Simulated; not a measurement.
# SbMn2Na2IO6, PBE: a self-consistent calculation at fixed positions

Program: an electronic-structure code (development build), plane waves with its own PAW datasets. The cell is a crystal's, with a point defect. It was generated, and needn't be a real material.

## Input

Lengths are in Å, energies in eV and positions fractional. Keys for the starting density, mixing and convergence are left out.

```yaml
crystal:
  lattice:
    - [2.991868, 5.000839, 0.086719]
    - [2.87703, -4.934365, -0.013182]
    - [1.913843, -0.034387, -5.852513]
  atoms:
    - { symbol: Sb, position: [0.994575, 0.997279, 0.001488] }
    - { symbol: Mn, position: [0.660561, 0.335243, 0.001816] }
    - { symbol: Mn, position: [0.335758, 0.666443, 0.996683] }
    - { symbol: Na, position: [0.498533, 0.4999, 0.50536] }
    - { symbol: I, position: [0.833126, 0.167749, 0.498992] }
    - { symbol: Na, position: [0.168394, 0.832653, 0.492839] }
    - { symbol: O, position: [0.634299, 0.947334, 0.207948] }
    - { symbol: O, position: [0.058451, 0.370739, 0.780771] }
    - { symbol: O, position: [0.366132, 0.055182, 0.792494] }
    - { symbol: O, position: [0.945553, 0.623286, 0.214063] }
    - { symbol: O, position: [0.757729, 0.757796, 0.810364] }
    - { symbol: O, position: [0.242467, 0.241947, 0.191776] }
kpoints:
  mp_grid: { grid: [4, 4, 3], shift: [0.0, 0.0, 0.5] }
magnetization:
  spin_polarized: false
scf:
  occupations: { method: fermi_dirac }
  lower_state_search: "off"
hamiltonian:
  pseudopotentials: { kind: paw }
  xc: pbe
basis:
  ecutwfc: 420
```

## Result

- Free energy: -28164.7938 eV per cell, -2347.0662 eV per atom (its zero depends on the PAW datasets)
- Energy extrapolated to zero smearing: -28164.5172 eV per cell
- Valence electrons: 116
- k-points at the start of the run: 26
- Spin: not polarised

Electrons near each atom are the smooth valence density's integral over a sphere (radii in Å: Sb 1.40, Mn 1.40, Na 1.40, I 1.40, O 0.95). The spheres may overlap, only waves up to 11 Å⁻¹ are summed, and the values aren't ionic charges.

| Atom | Electrons |
|---|---|
| Sb 1 | 13.24 |
| Mn 2 | 13.92 |
| Mn 3 | 13.92 |
| Na 4 | 8.25 |
| I 5 | 15.02 |
| Na 6 | 8.28 |
| O 7 | 5.54 |
| O 8 | 5.53 |
| O 9 | 5.52 |
| O 10 | 5.52 |
| O 11 | 5.57 |
| O 12 | 5.55 |

Long-wave Fourier components of the smooth valence density, as its integral over the cell times exp(-iG·r), in electrons:

| h k l | d, Å | Re | Im |
|---|---|---|---|
| 0 0 1 | 5.875 | 17.9 | -0.16 |
| 1 -1 0 | 4.966 | -1.13 | 5.18 |
| 1 0 0 | 4.937 | 4.69 | 5.07 |
| 0 1 0 | 4.821 | 4.74 | -4.99 |
| 1 0 1 | 4.365 | -2.51 | -4.99 |
| 0 1 1 | 4.338 | -1.88 | 4.60 |
| 1 -1 -1 | 3.829 | 4.27 | -4.96 |
| 1 -1 1 | 3.757 | 3.10 | -3.73 |
| 1 0 -1 | 3.380 | -4.97 | -2.60 |
| 0 1 -1 | 3.318 | -3.19 | 4.33 |
| 0 0 2 | 2.938 | 30.0 | 0.14 |
| 2 -1 0 | 2.885 | 1.89 | 0.95 |
| 1 1 1 | 2.885 | 5.89 | 0.50 |
| 0 1 2 | 2.872 | -4.81 | -1.68 |

This state isn't known to be the ground state.
